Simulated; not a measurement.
# Li2Na2Se4, r2SCAN: a self-consistent calculation at fixed positions

Program: an electronic-structure code (development build), plane waves with its own PAW datasets. The cell is a known structure type with other elements put in, at an estimated volume. It was generated, and needn't be a real material.

## Input

Lengths are in Å, energies in eV and positions fractional. Keys for the starting density, mixing and convergence are left out.

```yaml
crystal:
  lattice:
    - [5.611355, 0.0, 0.0]
    - [-0.149242, 5.639266, 0.0]
    - [-0.081885, -0.269815, 5.630916]
  atoms:
    - { symbol: Li, position: [0.28051, 0.71827, 0.05509] }
    - { symbol: Li, position: [0.71949, 0.28173, 0.94491] }
    - { symbol: Na, position: [0.19532, 0.25035, 0.46241] }
    - { symbol: Na, position: [0.80468, 0.74965, 0.53759] }
    - { symbol: Se, position: [0.2405, 0.73007, 0.50507] }
    - { symbol: Se, position: [0.7595, 0.26993, 0.49493] }
    - { symbol: Se, position: [0.25594, 0.26957, 0.03252] }
    - { symbol: Se, position: [0.74406, 0.73043, 0.96748] }
kpoints:
  mp_grid: { grid: [3, 3, 3], shift: [0.0, 0.5, 0.5] }
magnetization:
  spin_polarized: false
scf:
  occupations: { method: fermi_dirac }
  lower_state_search: "off"
hamiltonian:
  pseudopotentials: { kind: paw }
  xc: r2scan
basis:
  ecutwfc: 500
```

## Result

- Free energy: -25303.2389 eV per cell, -3162.9049 eV per atom (its zero depends on the PAW datasets)
- Energy extrapolated to zero smearing: -25303.0808 eV per cell
- Valence electrons: 88
- k-points at the start of the run: 14
- Spin: not polarised

Electrons near each atom are the smooth valence density's integral over a sphere (radii in Å: Li 1.40, Na 1.40, Se 1.40). The spheres may overlap, only waves up to 11 Å⁻¹ are summed, and the values aren't ionic charges.

| Atom | Electrons |
|---|---|
| Li 1 | 2.65 |
| Li 2 | 2.65 |
| Na 3 | 8.57 |
| Na 4 | 8.57 |
| Se 5 | 14.87 |
| Se 6 | 14.87 |
| Se 7 | 14.85 |
| Se 8 | 14.85 |

Long-wave Fourier components of the smooth valence density, as its integral over the cell times exp(-iG·r), in electrons:

| h k l | d, Å | Re | Im |
|---|---|---|---|
| 0 1 0 | 5.633 | -8.08 | 0.00 |
| 0 0 1 | 5.631 | -11.6 | 0.00 |
| 1 0 0 | 5.609 | 5.09 | 0.00 |
| 0 1 -1 | 4.081 | 7.36 | 0.00 |
| 1 -1 0 | 4.030 | 9.95 | 0.00 |
| 1 0 -1 | 4.006 | 0.99 | 0.00 |
| 1 0 1 | 3.943 | -17.0 | 0.00 |
| 1 1 0 | 3.921 | -9.72 | 0.00 |
| 0 1 1 | 3.890 | -8.53 | 0.00 |
| 1 -1 1 | 3.313 | 31.6 | 0.00 |
| 1 1 -1 | 3.287 | -28.2 | 0.00 |
| 1 -1 -1 | 3.242 | 27.3 | 0.00 |
| 1 1 1 | 3.153 | -28.4 | 0.00 |
| 0 2 0 | 2.816 | -56.4 | 0.00 |

This state isn't known to be the ground state.
